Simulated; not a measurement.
# I6Zr2, PBE: a self-consistent calculation at fixed positions

Program: an electronic-structure code (development build), plane waves with its own PAW datasets. The cell is a known structure type with other elements put in, then strained and with its atoms displaced. It was generated, and needn't be a real material.

## Input

Lengths are in Å, energies in eV and positions fractional. Keys for the starting density, mixing and convergence are left out.

```yaml
crystal:
  lattice:
    - [7.355317, -0.0222, 0.038972]
    - [-3.696884, 6.536853, 0.064478]
    - [-3.647835, 2.276487, 6.682293]
  atoms:
    - { symbol: I, position: [0.048087, 0.583026, 0.217723] }
    - { symbol: I, position: [0.402029, 0.212607, 0.217049] }
    - { symbol: I, position: [0.770875, 0.914514, 0.256906] }
    - { symbol: I, position: [0.935336, 0.421868, 0.732207] }
    - { symbol: I, position: [0.57995, 0.761795, 0.720625] }
    - { symbol: I, position: [0.209919, 0.076949, 0.726152] }
    - { symbol: Zr, position: [0.220902, 0.824512, 0.504347] }
    - { symbol: Zr, position: [0.873301, 0.217371, 0.453627] }
kpoints:
  mp_grid: { grid: [3, 3, 3], shift: [0.5, 0.0, 0.0] }
magnetization:
  spin_polarized: false
scf:
  occupations: { method: fermi_dirac }
  lower_state_search: "off"
hamiltonian:
  pseudopotentials: { kind: paw }
  xc: pbe
basis:
  ecutwfc: 420
```

## Result

- Free energy: -53450.7541 eV per cell, -6681.3443 eV per atom (its zero depends on the PAW datasets)
- Energy extrapolated to zero smearing: -53450.6327 eV per cell
- Valence electrons: 126
- k-points at the start of the run: 14
- Spin: not polarised

Electrons near each atom are the smooth valence density's integral over a sphere (radii in Å: I 1.40, Zr 1.40). The spheres may overlap, only waves up to 11 Å⁻¹ are summed, and the values aren't ionic charges.

| Atom | Electrons |
|---|---|
| I 1 | 15.21 |
| I 2 | 15.13 |
| I 3 | 15.11 |
| I 4 | 15.11 |
| I 5 | 15.20 |
| I 6 | 15.14 |
| Zr 7 | 9.98 |
| Zr 8 | 10.03 |

Long-wave Fourier components of the smooth valence density, as the integral over the cell of the density times exp(-iG·r), in electrons:

| h k l | d, Å | Re | Im |
|---|---|---|---|
| 0 0 1 | 6.672 | -20.9 | -2.51 |
| 0 1 0 | 6.155 | 10.9 | 0.54 |
| 1 0 0 | 6.127 | 16.8 | -2.23 |
| 1 -1 -1 | 6.123 | 15.8 | -8.82 |
| 0 1 1 | 5.532 | -11.8 | -5.08 |
| 1 -1 0 | 5.397 | -10.9 | 0.61 |
| 1 0 -1 | 5.332 | -12.6 | 1.06 |
| 1 0 1 | 3.983 | -1.40 | -1.33 |
| 1 -1 -2 | 3.954 | -2.33 | 1.24 |
| 0 1 -1 | 3.921 | -4.96 | 0.54 |
| 1 -2 -1 | 3.754 | -15.6 | 0.80 |
| 1 1 0 | 3.734 | -25.2 | -9.38 |
| 2 -1 -1 | 3.677 | -24.3 | -6.38 |
| 0 1 2 | 3.453 | 3.10 | 2.53 |

This state isn't known to be the ground state.
